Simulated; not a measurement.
# Mn2Ir2, r2SCAN with spin-orbit coupling: a self-consistent calculation at fixed positions

Program: an electronic-structure code (development build), plane waves with its own PAW datasets. The cell is strained, with displaced atoms. It was generated, and needn't be a real material.

## Input

Lengths are in Å, energies in eV and positions fractional. Keys for the starting density, mixing and convergence are left out.

```yaml
crystal:
  lattice:
    - [3.907371, -0.057558, 0.008942]
    - [-0.057558, 3.910967, -0.027501]
    - [0.00845, -0.025989, 3.698125]
  atoms:
    - { symbol: Mn, position: [0.002707, 0.495171, 0.510223] }
    - { symbol: Mn, position: [0.488994, 0.018972, 0.497124] }
    - { symbol: Ir, position: [0.009747, 0.990925, 0.015352] }
    - { symbol: Ir, position: [0.505585, 0.503281, 0.036019] }
kpoints:
  mp_grid: { grid: [5, 5, 5], shift: [0.5, 0.0, 0.0] }
magnetization:
  noncollinear: true
  spin_orbit: true
scf:
  occupations: { method: gaussian, width: 0.2771 }
hamiltonian:
  pseudopotentials: { kind: paw_fr }
  xc: r2scan
basis:
  ecutwfc: 500
```

## Result

- Free energy: -31652.3894 eV per cell, -7913.0974 eV per atom (its zero depends on the PAW datasets)
- Energy extrapolated to zero smearing: -31652.2738 eV per cell
- Valence electrons: 64
- k-points at the start of the run: 63
- Spin: spinor wavefunctions, with every site's spin moment under 0.01 μB

Electrons near each atom are the smooth valence density's integral over a sphere (radii in Å: Mn 1.40, Ir 1.40). The spheres may overlap, only waves up to 11 Å⁻¹ are summed, and the values aren't ionic charges.

| Atom | Electrons |
|---|---|
| Mn 1 | 14.66 |
| Mn 2 | 14.68 |
| Ir 3 | 16.02 |
| Ir 4 | 16.03 |

Long-wave Fourier components of the smooth valence density, as its integral over the cell times exp(-iG·r), in electrons:

| h k l | d, Å | Re | Im |
|---|---|---|---|
| 0 1 0 | 3.909 | -0.10 | -0.84 |
| 1 0 0 | 3.906 | 0.01 | -1.36 |
| 0 0 1 | 3.698 | -0.01 | -3.27 |
| 1 -1 0 | 2.805 | -1.24 | -2.64 |
| 1 1 0 | 2.724 | -1.56 | -0.18 |
| 0 1 -1 | 2.705 | 0.13 | 1.80 |
| 1 0 1 | 2.691 | 0.19 | 2.54 |
| 1 0 -1 | 2.680 | 0.15 | -1.33 |
| 0 1 1 | 2.668 | 0.31 | 2.45 |
| 1 -1 1 | 2.249 | 29.8 | -2.32 |
| 1 -1 -1 | 2.221 | 29.6 | 2.80 |
| 1 1 -1 | 2.200 | 29.4 | 1.81 |
| 1 1 1 | 2.186 | 29.0 | -3.15 |
| 0 2 0 | 1.955 | 25.1 | -0.88 |

A later search on this cell and these settings reached a lower state, so the state above isn't the ground state.
